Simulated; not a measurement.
# Ge2EuPd2, PBE: a self-consistent calculation at fixed positions

Program: an electronic-structure code (development build), plane waves with its own PAW datasets. The cell is a known structure type with other elements put in, then strained and with its atoms displaced. It was generated, and needn't be a real material.

## Input

Lengths are in Å, energies in eV and positions fractional. Keys for the starting density, mixing and convergence are left out.

```yaml
crystal:
  lattice:
    - [0.020054, 4.384409, 0.030019]
    - [4.354137, 0.020054, -0.00349]
    - [2.191144, 2.167402, -4.903878]
  atoms:
    - { symbol: Ge, position: [0.326226, 0.379891, 0.231064] }
    - { symbol: Ge, position: [0.675189, 0.530329, 0.765116] }
    - { symbol: Eu, position: [0.04784, 0.938072, 0.985107] }
    - { symbol: Pd, position: [0.772325, 0.399418, 0.457771] }
    - { symbol: Pd, position: [0.270012, 0.795072, 0.510748] }
kpoints:
  mp_grid: { grid: [5, 5, 4], shift: [0.0, 0.0, 0.0] }
magnetization:
  spin_polarized: false
scf:
  occupations: { method: fermi_dirac }
  lower_state_search: "off"
hamiltonian:
  pseudopotentials: { kind: paw }
  xc: pbe
basis:
  ecutwfc: 420
```

## Result

- Free energy: -31296.2018 eV per cell, -6259.2404 eV per atom (its zero depends on the PAW datasets)
- Energy extrapolated to zero smearing: -31295.7661 eV per cell
- Valence electrons: 81
- k-points at the start of the run: 51
- Spin: not polarised

Electrons near each atom are the smooth valence density's integral over a sphere (radii in Å: Ge 1.40, Eu 1.40, Pd 1.40). The spheres may overlap, only waves up to 11 Å⁻¹ are summed, and the values aren't ionic charges.

| Atom | Electrons |
|---|---|
| Ge 1 | 13.36 |
| Ge 2 | 13.94 |
| Eu 3 | 14.83 |
| Pd 4 | 17.92 |
| Pd 5 | 17.43 |

Long-wave Fourier components of the smooth valence density, as its integral over the cell times exp(-iG·r), in electrons:

| h k l | d, Å | Re | Im |
|---|---|---|---|
| 0 0 1 | 4.917 | -14.0 | -1.68 |
| 1 0 0 | 4.025 | 1.44 | -3.56 |
| 0 1 1 | 3.984 | 2.77 | -0.19 |
| 1 0 1 | 3.983 | -4.71 | -2.76 |
| 0 1 0 | 3.979 | -15.3 | 4.22 |
| 1 1 1 | 3.104 | 9.69 | 21.7 |
| 1 -1 0 | 3.075 | 2.77 | -21.2 |
| 1 0 -1 | 2.643 | 19.2 | -2.72 |
| 1 1 0 | 2.635 | 22.8 | -12.5 |
| 0 1 2 | 2.621 | 20.2 | 8.70 |
| 1 -1 -1 | 2.620 | 16.5 | 4.26 |
| 0 1 -1 | 2.617 | 21.4 | -2.24 |
| 1 1 2 | 2.614 | 29.2 | -7.41 |
| 1 0 2 | 2.608 | 6.26 | -1.24 |

This state isn't known to be the ground state.
